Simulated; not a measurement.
# Rb2PtCl6, a composed functional: a self-consistent calculation at fixed positions

Program: an electronic-structure code (development build), plane waves with its own PAW datasets. The cell matches entry 1010398 of the Crystallography Open Database, at 1.045 times its volume per atom.

## Input

Lengths are in Å, energies in eV and positions fractional. Keys for the starting density, mixing and convergence are left out.

```yaml
crystal:
  lattice:
    - [0.0, 5.01444, 5.01444]
    - [5.01444, 0.0, 5.01444]
    - [5.01444, 5.01444, 0.0]
  atoms:
    - { symbol: Rb, position: [0.25, 0.25, 0.25] }
    - { symbol: Rb, position: [0.75, 0.75, 0.75] }
    - { symbol: Pt, position: [0.0, 0.0, 0.0] }
    - { symbol: Cl, position: [0.76, 0.24, 0.24] }
    - { symbol: Cl, position: [0.24, 0.76, 0.24] }
    - { symbol: Cl, position: [0.24, 0.76, 0.76] }
    - { symbol: Cl, position: [0.76, 0.24, 0.76] }
    - { symbol: Cl, position: [0.24, 0.24, 0.76] }
    - { symbol: Cl, position: [0.76, 0.76, 0.24] }
kpoints:
  mp_grid: { grid: [3, 3, 3], shift: [0.0, 0.0, 0.0] }
magnetization:
  spin_polarized: false
scf:
  occupations: { method: fermi_dirac, width: 0.055 }
  lower_state_search: "off"
hamiltonian:
  pseudopotentials: { kind: paw }
  xc:
    exchange: { pbe: { weight: 1.0, kappa: 0.972, mu: 0.1672 } }
    correlation: { pbe: { weight: 1.0, beta: 0.0659 } }
basis:
  ecutwfc: 420
```

## Result

- Free energy: -25344.6480 eV per cell, -2816.0720 eV per atom (its zero depends on the PAW datasets)
- Energy extrapolated to zero smearing: -25344.6480 eV per cell
- Valence electrons: 78
- k-points at the start of the run: 4
- Spin: not polarised

Electrons near each atom are the smooth valence density's integral over a sphere (radii in Å: Rb 1.40, Pt 1.40, Cl 1.28). The spheres may overlap, only waves up to 11 Å⁻¹ are summed, and the values aren't ionic charges.

| Atom | Electrons |
|---|---|
| Rb 1 | 7.44 |
| Rb 2 | 7.44 |
| Pt 3 | 16.90 |
| Cl 4 | 6.18 |
| Cl 5 | 6.18 |
| Cl 6 | 6.18 |
| Cl 7 | 6.18 |
| Cl 8 | 6.18 |
| Cl 9 | 6.18 |

Long-wave Fourier components of the smooth valence density, as its integral over the cell times exp(-iG·r), in electrons:

| h k l | d, Å | Re | Im |
|---|---|---|---|
| 0 0 1 | 5.790 | 17.6 | 0.00 |
| 0 1 0 | 5.790 | 17.6 | 0.00 |
| 1 0 0 | 5.790 | 17.6 | 0.00 |
| 1 1 1 | 5.790 | 17.6 | 0.00 |
| 0 1 1 | 5.014 | 12.6 | 0.00 |
| 1 0 1 | 5.014 | 12.6 | 0.00 |
| 1 1 0 | 5.014 | 12.6 | 0.00 |
| 0 1 -1 | 3.546 | 13.7 | 0.00 |
| 1 0 -1 | 3.546 | 13.7 | 0.00 |
| 1 1 2 | 3.546 | 13.7 | 0.00 |
| 1 -1 0 | 3.546 | 13.7 | 0.00 |
| 1 2 1 | 3.546 | 13.7 | 0.00 |
| 2 1 1 | 3.546 | 13.7 | 0.00 |
| 0 1 2 | 3.024 | 10.3 | 0.00 |

This state isn't known to be the ground state.
